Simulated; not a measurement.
# PdAlF5, a composed functional: a self-consistent calculation at fixed positions

Program: an electronic-structure code (development build), plane waves with its own PAW datasets. The cell is a known structure type with other elements put in, at an estimated volume. It was generated, and needn't be a real material.

## Input

Lengths are in Å, energies in eV and positions fractional. Keys for the starting density, mixing and convergence are left out.

```yaml
crystal:
  lattice:
    - [0.0, 0.0, 3.563317]
    - [3.720629, -3.106659, 1.781659]
    - [3.720629, 3.106659, -1.781659]
  atoms:
    - { symbol: Pd, position: [0.0, 0.0, 0.0] }
    - { symbol: Al, position: [0.0, 0.5, 0.5] }
    - { symbol: F, position: [0.0, 0.742, 0.742] }
    - { symbol: F, position: [0.0, 0.258, 0.258] }
    - { symbol: F, position: [0.5, 0.5, 0.5] }
    - { symbol: F, position: [0.709, 0.791, 0.209] }
    - { symbol: F, position: [0.291, 0.209, 0.791] }
kpoints:
  mp_grid: { grid: [6, 4, 4], shift: [0.0, 0.5, 0.5] }
magnetization:
  spin_polarized: false
scf:
  occupations: { method: fermi_dirac }
  lower_state_search: "off"
hamiltonian:
  pseudopotentials: { kind: paw }
  xc: { exchange: rpbe, correlation: pbe }
basis:
  ecutwfc: 420
```

## Result

- Free energy: -11575.4024 eV per cell, -1653.6289 eV per atom (its zero depends on the PAW datasets)
- Energy extrapolated to zero smearing: -11575.3481 eV per cell
- Valence electrons: 56
- k-points at the start of the run: 32
- Spin: not polarised

Electrons near each atom are the smooth valence density's integral over a sphere (radii in Å: Pd 1.40, Al 1.40, F 0.96). The spheres may overlap, only waves up to 11 Å⁻¹ are summed, and the values aren't ionic charges.

| Atom | Electrons |
|---|---|
| Pd 1 | 17.39 |
| Al 2 | 4.77 |
| F 3 | 6.82 |
| F 4 | 6.82 |
| F 5 | 6.86 |
| F 6 | 6.78 |
| F 7 | 6.78 |

Long-wave Fourier components of the smooth valence density, as its integral over the cell times exp(-iG·r), in electrons:

| h k l | d, Å | Re | Im |
|---|---|---|---|
| 0 1 0 | 4.769 | 9.63 | 0.00 |
| 0 0 1 | 4.769 | 9.63 | 0.00 |
| 0 1 1 | 3.721 | 20.0 | 0.00 |
| 1 1 0 | 3.214 | 5.40 | 0.00 |
| 1 0 -1 | 3.214 | 5.40 | 0.00 |
| 0 1 -1 | 3.107 | 19.2 | 0.00 |
| 1 0 0 | 3.091 | 14.9 | 0.00 |
| 1 1 -1 | 3.091 | 14.9 | 0.00 |
| 0 2 0 | 2.385 | -3.45 | 0.00 |
| 0 0 2 | 2.385 | -3.45 | 0.00 |
| 1 0 -2 | 2.378 | -7.02 | 0.00 |
| 1 1 1 | 2.378 | -7.02 | 0.00 |
| 1 2 0 | 2.378 | -7.02 | 0.00 |
| 1 -1 -1 | 2.378 | -7.02 | 0.00 |

This state isn't known to be the ground state.
